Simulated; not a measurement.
# PbPd, PBE: a self-consistent calculation at fixed positions

Program: an electronic-structure code (development build), plane waves with its own PAW datasets. The cell is a known structure type with other elements put in, then strained and with its atoms displaced. It was generated, and needn't be a real material.

## Input

Lengths are in Å, energies in eV and positions fractional. Keys for the starting density, mixing and convergence are left out.

```yaml
crystal:
  lattice:
    - [3.205133, -0.000882, -0.000474]
    - [-0.000882, 3.209205, 0.000371]
    - [-0.000569, 0.000445, 3.846003]
  atoms:
    - { symbol: Pb, position: [0.978429, 0.025909, 0.994022] }
    - { symbol: Pd, position: [0.517801, 0.476247, 0.492338] }
kpoints:
  mp_grid: { grid: [6, 6, 5], shift: [0.0, 0.5, 0.5] }
magnetization:
  spin_polarized: false
scf:
  occupations: { method: fermi_dirac }
  lower_state_search: "off"
hamiltonian:
  pseudopotentials: { kind: paw }
  xc: pbe
basis:
  ecutwfc: 420
```

## Result

- Free energy: -18879.3817 eV per cell, -9439.6909 eV per atom (its zero depends on the PAW datasets)
- Energy extrapolated to zero smearing: -18879.3669 eV per cell
- Valence electrons: 32
- k-points at the start of the run: 90
- Spin: not polarised

Electrons near each atom are the smooth valence density's integral over a sphere (radii in Å: Pb 1.40, Pd 1.40). The spheres may overlap, only waves up to 11 Å⁻¹ are summed, and the values aren't ionic charges.

| Atom | Electrons |
|---|---|
| Pb 1 | 12.11 |
| Pd 2 | 17.26 |

Long-wave Fourier components of the smooth valence density, as the integral over the cell of the density times exp(-iG·r), in electrons:

| h k l | d, Å | Re | Im |
|---|---|---|---|
| 0 0 1 | 3.846 | -4.44 | -0.31 |
| 0 1 0 | 3.209 | -4.26 | -3.13 |
| 1 0 0 | 3.205 | -4.29 | 2.46 |
| 0 1 1 | 2.464 | 15.4 | 1.18 |
| 0 1 -1 | 2.464 | 15.4 | -0.18 |
| 1 0 -1 | 2.463 | 15.4 | -0.98 |
| 1 0 1 | 2.462 | 15.5 | 0.39 |
| 1 -1 0 | 2.268 | 13.5 | -0.76 |
| 1 1 0 | 2.267 | 14.0 | 0.19 |
| 1 -1 -1 | 1.954 | -2.86 | 3.23 |
| 1 -1 1 | 1.954 | -3.13 | 2.86 |
| 1 1 -1 | 1.953 | -3.08 | -0.19 |
| 1 1 1 | 1.953 | -3.04 | -0.57 |
| 0 0 2 | 1.923 | 10.9 | 0.97 |

This state isn't known to be the ground state.
